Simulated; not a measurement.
# Hf2Br8, r2SCAN: a self-consistent calculation at fixed positions

Program: an electronic-structure code (development build), plane waves with its own PAW datasets. The cell is a known structure type with other elements put in, at an estimated volume. It was generated, and needn't be a real material.

## Input

Lengths are in Å, energies in eV and positions fractional. Keys for the starting density, mixing and convergence are left out.

```yaml
crystal:
  lattice:
    - [6.763003, 0.0, 0.0]
    - [0.0, 7.88536, 0.0]
    - [-2.163092, 0.0, 6.264302]
  atoms:
    - { symbol: Hf, position: [0.5, 0.33737, 0.25] }
    - { symbol: Hf, position: [0.5, 0.66263, 0.75] }
    - { symbol: Br, position: [0.2742, 0.6063, 0.0029] }
    - { symbol: Br, position: [0.7258, 0.6063, 0.4971] }
    - { symbol: Br, position: [0.7258, 0.3937, 0.9971] }
    - { symbol: Br, position: [0.2742, 0.3937, 0.5029] }
    - { symbol: Br, position: [0.2443, 0.1375, 0.0233] }
    - { symbol: Br, position: [0.7557, 0.1375, 0.4767] }
    - { symbol: Br, position: [0.7557, 0.8625, 0.9767] }
    - { symbol: Br, position: [0.2443, 0.8625, 0.5233] }
kpoints:
  mp_grid: { grid: [3, 3, 3], shift: [0.0, 0.0, 0.5] }
magnetization:
  spin_polarized: false
scf:
  occupations: { method: gaussian, width: 0.1627 }
  lower_state_search: "off"
hamiltonian:
  pseudopotentials: { kind: paw }
  xc: r2scan
basis:
  ecutwfc: 500
```

## Result

- Free energy: -53824.9459 eV per cell, -5382.4946 eV per atom (its zero depends on the PAW datasets)
- Energy extrapolated to zero smearing: -53824.9459 eV per cell
- Valence electrons: 108
- k-points at the start of the run: 10
- Spin: not polarised

Electrons near each atom are the smooth valence density's integral over a sphere (radii in Å: Hf 1.40, Br 1.40). The spheres may overlap, only waves up to 11 Å⁻¹ are summed, and the values aren't ionic charges.

| Atom | Electrons |
|---|---|
| Hf 1 | 23.87 |
| Hf 2 | 23.87 |
| Br 3 | 6.15 |
| Br 4 | 6.15 |
| Br 5 | 6.15 |
| Br 6 | 6.15 |
| Br 7 | 6.14 |
| Br 8 | 6.14 |
| Br 9 | 6.14 |
| Br 10 | 6.14 |

Long-wave Fourier components of the smooth valence density, as the integral over the cell of the density times exp(-iG·r), in electrons:

| h k l | d, Å | Re | Im |
|---|---|---|---|
| 0 1 0 | 7.885 | -28.3 | 0.00 |
| 1 0 0 | 6.393 | -49.0 | 0.00 |
| 1 1 0 | 4.966 | 25.4 | 0.00 |
| 1 -1 0 | 4.966 | 25.4 | 0.00 |
| 0 1 1 | 4.905 | -38.9 | 0.00 |
| 0 1 -1 | 4.905 | 38.9 | 0.00 |
| 1 1 -1 | 4.484 | -38.4 | 0.00 |
| 1 -1 -1 | 4.484 | 38.4 | 0.00 |
| 0 2 0 | 3.943 | -17.1 | 0.00 |
| 1 1 1 | 3.485 | 29.8 | 0.00 |
| 1 -1 1 | 3.485 | -29.8 | 0.00 |
| 1 2 0 | 3.356 | 16.2 | 0.00 |
| 1 -2 0 | 3.356 | 16.2 | 0.00 |
| 0 2 1 | 3.337 | 30.4 | 0.00 |

This state isn't known to be the ground state.
